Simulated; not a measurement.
# Lu4Pb2Zn10, a composed functional: a self-consistent calculation at fixed positions

Program: an electronic-structure code (development build), plane waves with its own PAW datasets. The cell is a known structure type with other elements put in, then strained and with its atoms displaced. It was generated, and needn't be a real material.

## Input

Lengths are in Å, energies in eV and positions fractional. Keys for the starting density, mixing and convergence are left out.

```yaml
crystal:
  lattice:
    - [4.33278, -0.011942, 0.025061]
    - [2.188645, -8.144184, 0.032802]
    - [-0.051246, 0.022241, -8.95108]
  atoms:
    - { symbol: Lu, position: [0.860674, 0.37727, 0.760265] }
    - { symbol: Lu, position: [0.172756, 0.576028, 0.246622] }
    - { symbol: Lu, position: [0.929784, 0.006752, 0.017178] }
    - { symbol: Lu, position: [0.043197, 0.963923, 0.485618] }
    - { symbol: Pb, position: [0.43133, 0.100513, 0.728123] }
    - { symbol: Pb, position: [0.494465, 0.917855, 0.240888] }
    - { symbol: Zn, position: [0.18076, 0.621091, 0.862053] }
    - { symbol: Zn, position: [0.776311, 0.417855, 0.410469] }
    - { symbol: Zn, position: [0.818099, 0.346605, 0.108711] }
    - { symbol: Zn, position: [0.09838, 0.635409, 0.611063] }
    - { symbol: Zn, position: [0.365677, 0.280478, 0.968535] }
    - { symbol: Zn, position: [0.626867, 0.683279, 0.475193] }
    - { symbol: Zn, position: [0.614056, 0.711515, 0.001896] }
    - { symbol: Zn, position: [0.323611, 0.363188, 0.497919] }
    - { symbol: Zn, position: [0.557826, 0.785313, 0.768721] }
    - { symbol: Zn, position: [0.433938, 0.199091, 0.264075] }
kpoints:
  mp_grid: { grid: [4, 3, 2], shift: [0.5, 0.5, 0.0] }
magnetization:
  spin_polarized: false
scf:
  occupations: { method: fermi_dirac }
  lower_state_search: "off"
hamiltonian:
  pseudopotentials: { kind: paw }
  xc:
    exchange: { pbe: { weight: 1.0, kappa: 0.776, mu: 0.1551 } }
    correlation: lyp
basis:
  ecutwfc: 420
```

## Result

- Free energy: -114985.9282 eV per cell, -7186.6205 eV per atom (its zero depends on the PAW datasets)
- Energy extrapolated to zero smearing: -114985.8197 eV per cell
- Valence electrons: 248
- k-points at the start of the run: 12
- Spin: not polarised

Electrons near each atom are the smooth valence density's integral over a sphere (radii in Å: Lu 1.40, Pb 1.40, Zn 1.40). The spheres may overlap, only waves up to 11 Å⁻¹ are summed, and the values aren't ionic charges.

| Atom | Electrons |
|---|---|
| Lu 1 | 22.85 |
| Lu 2 | 22.82 |
| Lu 3 | 22.81 |
| Lu 4 | 22.80 |
| Pb 5 | 12.31 |
| Pb 6 | 12.43 |
| Zn 7 | 11.46 |
| Zn 8 | 11.67 |
| Zn 9 | 11.37 |
| Zn 10 | 11.61 |
| Zn 11 | 11.49 |
| Zn 12 | 11.58 |
| Zn 13 | 11.51 |
| Zn 14 | 11.58 |
| Zn 15 | 11.52 |
| Zn 16 | 11.51 |

Long-wave Fourier components of the smooth valence density, as its integral over the cell times exp(-iG·r), in electrons:

| h k l | d, Å | Re | Im |
|---|---|---|---|
| 0 0 1 | 8.951 | -0.95 | -1.92 |
| 0 1 0 | 8.138 | -13.0 | 0.85 |
| 0 1 -1 | 6.036 | 6.43 | -4.99 |
| 0 1 1 | 6.007 | 11.0 | -12.1 |
| 0 0 2 | 4.475 | 4.94 | 7.45 |
| 1 1 0 | 4.192 | 2.33 | 3.22 |
| 1 0 0 | 4.181 | 15.3 | -2.74 |
| 0 2 0 | 4.069 | 16.2 | 7.76 |
| 0 1 -2 | 3.930 | 31.8 | 15.7 |
| 0 1 2 | 3.913 | 27.8 | -1.80 |
| 1 1 -1 | 3.815 | -21.6 | 9.81 |
| 1 0 -1 | 3.803 | 8.10 | 8.56 |
| 1 1 1 | 3.779 | 21.8 | -1.52 |
| 1 0 1 | 3.774 | -16.0 | 18.9 |

This state isn't known to be the ground state.
